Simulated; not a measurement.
# Si2Ir2Dy, a composed functional: a self-consistent calculation at fixed positions

Program: an electronic-structure code (development build), plane waves with its own PAW datasets. The cell is a known structure type with other elements put in, at an estimated volume. It was generated, and needn't be a real material.

## Input

Lengths are in Å, energies in eV and positions fractional. Keys for the starting density, mixing and convergence are left out.

```yaml
crystal:
  lattice:
    - [0.0, 4.04110549, 0.0]
    - [4.04110549, 0.0, 0.0]
    - [2.02055224, 2.02055224, -4.97135957]
  atoms:
    - { symbol: Si, position: [0.372, 0.372, 0.256] }
    - { symbol: Si, position: [0.628, 0.628, 0.744] }
    - { symbol: Ir, position: [0.75, 0.25, 0.5] }
    - { symbol: Ir, position: [0.25, 0.75, 0.5] }
    - { symbol: Dy, position: [0.0, 0.0, 0.0] }
kpoints:
  mp_grid: { grid: [5, 5, 4], shift: [0.0, 0.0, 0.5] }
magnetization:
  spin_polarized: false
scf:
  occupations: { method: fermi_dirac }
  lower_state_search: "off"
hamiltonian:
  pseudopotentials: { kind: paw }
  xc: { exchange: { rpbe: 0.9, slater: 0.1 }, correlation: pbesol }
basis:
  ecutwfc: 420
```

## Result

- Free energy: -35727.0046 eV per cell, -7145.4009 eV per atom (its zero depends on the PAW datasets)
- Energy extrapolated to zero smearing: -35726.6136 eV per cell
- Valence electrons: 62
- k-points at the start of the run: 30
- Spin: not polarised

Electrons near each atom are the smooth valence density's integral over a sphere (radii in Å: Si 1.40, Ir 1.40, Dy 1.40). The spheres may overlap, only waves up to 11 Å⁻¹ are summed, and the values aren't ionic charges.

| Atom | Electrons |
|---|---|
| Si 1 | 4.18 |
| Si 2 | 4.18 |
| Ir 3 | 16.40 |
| Ir 4 | 16.40 |
| Dy 5 | 17.94 |

Long-wave Fourier components of the smooth valence density, as its integral over the cell times exp(-iG·r), in electrons:

| h k l | d, Å | Re | Im |
|---|---|---|---|
| 0 0 1 | 4.971 | -11.4 | 0.00 |
| 0 1 0 | 3.744 | 12.1 | 0.00 |
| 0 1 1 | 3.744 | 12.1 | 0.00 |
| 1 0 0 | 3.744 | 12.1 | 0.00 |
| 1 0 1 | 3.744 | 12.1 | 0.00 |
| 1 1 1 | 2.857 | -4.92 | 0.00 |
| 1 -1 0 | 2.857 | -4.92 | 0.00 |
| 0 1 2 | 2.563 | 12.1 | 0.00 |
| 1 0 2 | 2.563 | 12.1 | 0.00 |
| 0 1 -1 | 2.563 | 12.1 | 0.00 |
| 1 0 -1 | 2.563 | 12.1 | 0.00 |
| 0 0 2 | 2.486 | 25.6 | 0.00 |
| 1 1 2 | 2.477 | 26.7 | 0.00 |
| 1 -1 1 | 2.477 | 26.7 | 0.00 |

This state isn't known to be the ground state.
